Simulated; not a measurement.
# Zr2Cd2Rb2Se6, r2SCAN with spin-orbit coupling: a self-consistent calculation at fixed positions

Program: an electronic-structure code (development build), plane waves with its own PAW datasets. The cell is a known structure type with other elements put in, at an estimated volume. It was generated, and needn't be a real material.

## Input

Lengths are in Å, energies in eV and positions fractional. Keys for the starting density, mixing and convergence are left out.

```yaml
crystal:
  lattice:
    - [4.210819, 0.0, 0.0]
    - [2.10541, -7.560149, 0.0]
    - [0.0, 0.0, -10.961583]
  atoms:
    - { symbol: Zr, position: [0.0, 0.0, 0.0] }
    - { symbol: Zr, position: [0.0, 0.0, 0.5] }
    - { symbol: Cd, position: [0.45987, 0.08026, 0.75] }
    - { symbol: Cd, position: [0.54013, 0.91974, 0.25] }
    - { symbol: Rb, position: [0.74216, 0.51568, 0.75] }
    - { symbol: Rb, position: [0.25784, 0.48432, 0.25] }
    - { symbol: Se, position: [0.06045, 0.8791, 0.75] }
    - { symbol: Se, position: [0.93955, 0.1209, 0.25] }
    - { symbol: Se, position: [0.37639, 0.24722, 0.94648] }
    - { symbol: Se, position: [0.62361, 0.75278, 0.44648] }
    - { symbol: Se, position: [0.62361, 0.75278, 0.05352] }
    - { symbol: Se, position: [0.37639, 0.24722, 0.55352] }
kpoints:
  mp_grid: { grid: [5, 3, 2], shift: [0.5, 0.0, 0.5] }
magnetization:
  noncollinear: true
  spin_orbit: true
scf:
  occupations: { method: fermi_dirac }
hamiltonian:
  pseudopotentials: { kind: paw_fr }
  xc: r2scan
basis:
  ecutwfc: 500
```

## Result

- Free energy: -64310.9270 eV per cell, -5359.2439 eV per atom (its zero depends on the PAW datasets)
- Energy extrapolated to zero smearing: -64310.7713 eV per cell
- Valence electrons: 178
- k-points at the start of the run: 8
- Spin: spinor wavefunctions, with every site's spin moment under 0.01 μB

Electrons near each atom are the smooth valence density's integral over a sphere (radii in Å: Zr 1.40, Cd 1.40, Rb 1.40, Se 1.40). The spheres may overlap, only waves up to 11 Å⁻¹ are summed, and the values aren't ionic charges.

| Atom | Electrons |
|---|---|
| Zr 1 | 9.73 |
| Zr 2 | 9.73 |
| Cd 3 | 18.97 |
| Cd 4 | 18.97 |
| Rb 5 | 7.45 |
| Rb 6 | 7.45 |
| Se 7 | 15.17 |
| Se 8 | 15.17 |
| Se 9 | 15.12 |
| Se 10 | 15.12 |
| Se 11 | 15.12 |
| Se 12 | 15.12 |

Long-wave Fourier components of the smooth valence density, as its integral over the cell times exp(-iG·r), in electrons:

| h k l | d, Å | Re | Im |
|---|---|---|---|
| 0 1 0 | 7.560 | 60.7 | 0.00 |
| 0 1 1 | 6.223 | 15.1 | 0.00 |
| 0 1 -1 | 6.223 | -15.1 | 0.00 |
| 0 0 2 | 5.481 | -13.7 | 0.00 |
| 0 1 2 | 4.437 | -18.8 | 0.00 |
| 0 1 -2 | 4.437 | -18.8 | 0.00 |
| 1 0 0 | 4.056 | -28.5 | 0.00 |
| 1 1 0 | 4.056 | -28.5 | 0.00 |
| 1 0 1 | 3.804 | 17.8 | 0.00 |
| 1 0 -1 | 3.804 | -17.8 | 0.00 |
| 1 1 1 | 3.804 | -17.8 | 0.00 |
| 1 1 -1 | 3.804 | 17.8 | 0.00 |
| 0 2 0 | 3.780 | -7.29 | 0.00 |
| 0 2 1 | 3.574 | 3.61 | 0.00 |

A later search on this cell and these settings reached a state 24 meV per atom lower, so the state above isn't the ground state.
